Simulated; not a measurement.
# Ge2Lu6, HSE06: a self-consistent calculation at fixed positions

Program: an electronic-structure code (development build), plane waves with its own PAW datasets. The cell is a known structure type with other elements put in, at an estimated volume. It was generated, and needn't be a real material.

## Input

Lengths are in Å, energies in eV and positions fractional. Keys for the starting density, mixing and convergence are left out.

```yaml
crystal:
  lattice:
    - [5.737891, 0.0, 0.0]
    - [0.0, 5.737891, 0.0]
    - [0.0, 0.0, 5.737891]
  atoms:
    - { symbol: Ge, position: [0.0, 0.0, 0.0] }
    - { symbol: Ge, position: [0.5, 0.5, 0.5] }
    - { symbol: Lu, position: [0.25, 0.0, 0.5] }
    - { symbol: Lu, position: [0.5, 0.75, 0.0] }
    - { symbol: Lu, position: [0.75, 0.0, 0.5] }
    - { symbol: Lu, position: [0.5, 0.25, 0.0] }
    - { symbol: Lu, position: [0.0, 0.5, 0.75] }
    - { symbol: Lu, position: [0.0, 0.5, 0.25] }
kpoints:
  mp_grid: { grid: [2, 2, 2], shift: [0, 0, 0] }
magnetization:
  spin_polarized: false
scf:
  occupations: { method: cold, width: 0.0582 }
hamiltonian:
  pseudopotentials: { kind: paw }
  xc: hse06
basis:
  ecutwfc: 420
```

## Result

The hybrid ran on the mesh above. Its free energy and density were then corrected to a 3×3×3 mesh, by adding the change that a PBE run showed between the two meshes.

- Free energy: -96986.4465 eV per cell, -12123.3058 eV per atom (its zero depends on the PAW datasets)
- Valence electrons: 178
- k-points at the start of the run: 4
- Spin: not polarised

Electrons near each atom are the smooth valence density's integral over a sphere (radii in Å: Ge 1.40, Lu 1.40). The spheres may overlap, only waves up to 11 Å⁻¹ are summed, and the values aren't ionic charges.

| Atom | Electrons |
|---|---|
| Ge 1 | 12.92 |
| Ge 2 | 12.92 |
| Lu 3 | 22.94 |
| Lu 4 | 22.94 |
| Lu 5 | 22.94 |
| Lu 6 | 22.94 |
| Lu 7 | 22.94 |
| Lu 8 | 22.94 |

Long-wave Fourier components of the smooth valence density, as its integral over the cell times exp(-iG·r), in electrons:

| h k l | d, Å | Re | Im |
|---|---|---|---|
| 0 1 1 | 4.057 | -17.3 | 0.00 |
| 0 1 -1 | 4.057 | -17.3 | 0.00 |
| 1 0 1 | 4.057 | -17.3 | 0.00 |
| 1 0 -1 | 4.057 | -17.3 | 0.00 |
| 1 1 0 | 4.057 | -17.3 | 0.00 |
| 1 -1 0 | 4.057 | -17.3 | 0.00 |
| 0 0 2 | 2.869 | 52.7 | 0.00 |
| 0 2 0 | 2.869 | 52.7 | 0.00 |
| 2 0 0 | 2.869 | 52.7 | 0.00 |
| 0 1 2 | 2.566 | 61.8 | 0.00 |
| 0 1 -2 | 2.566 | 61.8 | 0.00 |
| 0 2 1 | 2.566 | -61.8 | 0.00 |
| 0 2 -1 | 2.566 | -61.8 | 0.00 |
| 1 0 2 | 2.566 | -61.8 | 0.00 |

This state isn't known to be the ground state.
